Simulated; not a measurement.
# C2PBr5, r2SCAN: a self-consistent calculation at fixed positions

Program: an electronic-structure code (development build), plane waves with its own PAW datasets. The system is an isolated atom, molecule or cluster in a periodic box.

## Input

Lengths are in Å, energies in eV and positions fractional. Keys for the starting density, mixing and convergence are left out.

```yaml
crystal:
  lattice:
    - [17.215893, 0.0, 0.0]
    - [0.0, 16.176917, 0.0]
    - [0.0, 0.0, 14.835931]
  atoms:
    - { symbol: C, position: [0.569105862, 0.478259008, 0.431607478] }
    - { symbol: P, position: [0.495452745, 0.547222045, 0.452041436] }
    - { symbol: C, position: [0.401420398, 0.53204906, 0.496417003] }
    - { symbol: Br, position: [0.543738674, 0.359872761, 0.452184041] }
    - { symbol: Br, position: [0.661845497, 0.513473417, 0.392400842] }
    - { symbol: Br, position: [0.345772333, 0.455961425, 0.411352447] }
    - { symbol: Br, position: [0.402457037, 0.462662973, 0.607599158] }
    - { symbol: Br, position: [0.338154503, 0.640127239, 0.509725449] }
kpoints:
  mp_grid: { grid: [1, 1, 1], shift: [0.0, 0.0, 0.0] }
magnetization:
  spin_polarized: false
scf:
  occupations: { method: fermi_dirac }
  lower_state_search: "off"
hamiltonian:
  pseudopotentials: { kind: paw }
  xc: r2scan
basis:
  ecutwfc: 500
```

## Result

- Free energy: -15222.4548 eV per cell, -1902.8068 eV per atom (its zero depends on the PAW datasets)
- Energy extrapolated to zero smearing: -15222.4548 eV per cell
- Valence electrons: 48
- k-points at the start of the run: 1
- Spin: not polarised

Electrons near each atom are the smooth valence density's integral over a sphere (radii in Å: C 1.06, P 1.39, Br 1.40). The spheres may overlap, only waves up to 11 Å⁻¹ are summed, and the values aren't ionic charges.

| Atom | Electrons |
|---|---|
| C 1 | 3.99 |
| P 2 | 5.18 |
| C 3 | 3.83 |
| Br 4 | 6.11 |
| Br 5 | 6.30 |
| Br 6 | 6.12 |
| Br 7 | 6.12 |
| Br 8 | 6.02 |

Long-wave Fourier components of the smooth valence density, as its integral over the cell times exp(-iG·r), in electrons:

| h k l | d, Å | Re | Im |
|---|---|---|---|
| 1 0 0 | 17.216 | -34.8 | -8.48 |
| 0 1 0 | 16.177 | -40.8 | -1.19 |
| 0 0 1 | 14.836 | -41.4 | -8.25 |
| 1 1 0 | 11.789 | 33.1 | 9.19 |
| 1 -1 0 | 11.789 | 25.9 | 3.91 |
| 1 0 1 | 11.239 | 34.6 | 13.3 |
| 1 0 -1 | 11.239 | 25.8 | 2.60 |
| 0 1 1 | 10.934 | 33.6 | 7.81 |
| 0 1 -1 | 10.934 | 36.1 | -6.81 |
| 1 1 1 | 9.230 | -32.3 | -12.4 |
| 1 1 -1 | 9.230 | -26.2 | -3.85 |
| 1 -1 1 | 9.230 | -26.5 | -8.82 |
| 1 -1 -1 | 9.230 | -16.7 | 0.66 |
| 2 0 0 | 8.608 | 7.68 | 9.33 |

This state isn't known to be the ground state.
